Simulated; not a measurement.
# AgBiSe2, r2SCAN: a self-consistent calculation at fixed positions

Program: an electronic-structure code (development build), plane waves with its own PAW datasets. The cell is strained, with displaced atoms. It was generated, and needn't be a real material.

## Input

Lengths are in Å, energies in eV and positions fractional. Keys for the starting density, mixing and convergence are left out.

```yaml
crystal:
  lattice:
    - [1.240798, -3.996169, 5.7e-05]
    - [6.4e-05, 2.190795, -3.565041]
    - [5.814255, 3.996178, -0.000179]
  atoms:
    - { symbol: Ag, position: [0.986972, 0.984472, 0.980348] }
    - { symbol: Bi, position: [0.522927, 0.465241, 0.485342] }
    - { symbol: Se, position: [0.186208, 0.678209, 0.781362] }
    - { symbol: Se, position: [0.737366, 0.190297, 0.231692] }
kpoints:
  mp_grid: { grid: [5, 5, 3], shift: [0.5, 0.5, 0.5] }
magnetization:
  spin_polarized: false
scf:
  occupations: { method: fermi_dirac, width: 0.0474 }
  lower_state_search: "off"
hamiltonian:
  pseudopotentials: { kind: paw }
  xc: r2scan
basis:
  ecutwfc: 500
```

## Result

- Free energy: -30972.3605 eV per cell, -7743.0901 eV per atom (its zero depends on the PAW datasets)
- Energy extrapolated to zero smearing: -30972.3605 eV per cell
- Valence electrons: 66
- k-points at the start of the run: 38
- Spin: not polarised

Electrons near each atom are the smooth valence density's integral over a sphere (radii in Å: Ag 1.40, Bi 1.40, Se 1.40). The spheres may overlap, only waves up to 11 Å⁻¹ are summed, and the values aren't ionic charges.

| Atom | Electrons |
|---|---|
| Ag 1 | 17.98 |
| Bi 2 | 12.62 |
| Se 3 | 15.04 |
| Se 4 | 15.00 |

Long-wave Fourier components of the smooth valence density, as the integral over the cell of the density times exp(-iG·r), in electrons:

| h k l | d, Å | Re | Im |
|---|---|---|---|
| 0 0 1 | 6.628 | 9.03 | 0.81 |
| 1 -1 -1 | 3.565 | -0.88 | 2.92 |
| 1 0 0 | 3.565 | 8.70 | 3.33 |
| 0 1 0 | 3.565 | 4.23 | -1.01 |
| 0 1 1 | 3.405 | 0.05 | -2.78 |
| 1 -1 0 | 3.405 | -0.98 | 0.67 |
| 1 0 -1 | 3.405 | 0.85 | -8.85 |
| 0 0 2 | 3.314 | -0.42 | 6.72 |
| 1 -1 -2 | 2.928 | 37.9 | -8.98 |
| 1 0 1 | 2.928 | 40.8 | 6.40 |
| 0 1 -1 | 2.928 | 38.9 | 9.87 |
| 0 1 2 | 2.679 | -0.53 | -0.56 |
| 1 0 -2 | 2.679 | -3.73 | -2.60 |
| 1 -1 1 | 2.679 | 4.28 | 3.22 |

This state isn't known to be the ground state.
